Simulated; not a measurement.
# TmPd3, a composed functional +U: a self-consistent calculation at fixed positions

Program: an electronic-structure code (development build), plane waves with its own PAW datasets. The cell matches entry 1522421 of the Crystallography Open Database, at 1.006 times its volume per atom.

## Input

Lengths are in Å, energies in eV and positions fractional. Keys for the starting density, mixing and convergence are left out.

```yaml
crystal:
  lattice:
    - [4.06290547, 0.0, 0.0]
    - [0.0, 4.06290547, 0.0]
    - [0.0, 0.0, 4.06290547]
  atoms:
    - { symbol: Tm, position: [0.0, 0.0, 0.0], spin: 2.0 }
    - { symbol: Pd, position: [0.0, 0.5, 0.5], spin: 1.0 }
    - { symbol: Pd, position: [0.5, 0.0, 0.5], spin: 1.0 }
    - { symbol: Pd, position: [0.5, 0.5, 0.0], spin: 1.0 }
  symmetry: { detect: false, time_reversal: true }
kpoints:
  mp_grid: { grid: [5, 5, 5], shift: [0.0, 0.0, 0.0] }
magnetization:
  spin_polarized: true
scf:
  occupations: { method: fermi_dirac, width: 0.0101 }
  lower_state_search: "off"
hamiltonian:
  pseudopotentials: { kind: paw }
  xc:
    exchange: { pbe: { weight: 1.0, kappa: 0.908, mu: 0.2329 } }
    correlation: { pbesol: 1.0 }
  hubbard:
    projectors: all-electron-ortho-atomic
    sites:
      - { species: Pd, l: d, u_eff: 1.23 }
      - { species: Tm, l: f, u_eff: 7.21 }
basis:
  ecutwfc: 420
```

## Result

- Free energy: -33927.1253 eV per cell, -8481.7813 eV per atom (its zero depends on the PAW datasets)
- Energy extrapolated to zero smearing: -33927.1247 eV per cell
- Valence electrons: 77
- k-points at the start of the run: 63
- Spin: collinear
- Total spin moment of the cell: about 2.0 μB

Electrons near each atom are the smooth valence density's integral over a sphere (radii in Å: Tm 1.40, Pd 1.40). The spheres may overlap, only waves up to 11 Å⁻¹ are summed, and the values aren't ionic charges. The spin moments are the program's own, from other spheres that don't overlap.

| Atom | Electrons | Spin moment, μB |
|---|---|---|
| Tm 1 | 20.89 | 2.00 |
| Pd 2 | 17.38 | 0.00 |
| Pd 3 | 17.38 | 0.00 |
| Pd 4 | 17.38 | 0.00 |

Long-wave Fourier components of the smooth valence density, as its integral over the cell times exp(-iG·r), in electrons:

| h k l | d, Å | Re | Im |
|---|---|---|---|
| 0 0 1 | 4.063 | 3.93 | 0.00 |
| 0 1 0 | 4.063 | 3.93 | 0.00 |
| 1 0 0 | 4.063 | 3.93 | 0.00 |
| 0 1 1 | 2.873 | 3.88 | 0.00 |
| 0 1 -1 | 2.873 | 3.87 | 0.00 |
| 1 0 1 | 2.873 | 3.88 | 0.00 |
| 1 0 -1 | 2.873 | 3.88 | 0.00 |
| 1 1 0 | 2.873 | 3.88 | 0.00 |
| 1 -1 0 | 2.873 | 3.88 | 0.00 |
| 1 1 1 | 2.346 | 40.7 | 0.00 |
| 1 1 -1 | 2.346 | 40.7 | 0.00 |
| 1 -1 1 | 2.346 | 40.7 | 0.00 |
| 1 -1 -1 | 2.346 | 40.7 | 0.00 |
| 0 0 2 | 2.031 | 34.4 | 0.00 |

This state isn't known to be the ground state. An open f shell has many self-consistent states, and a run often ends in a higher one.
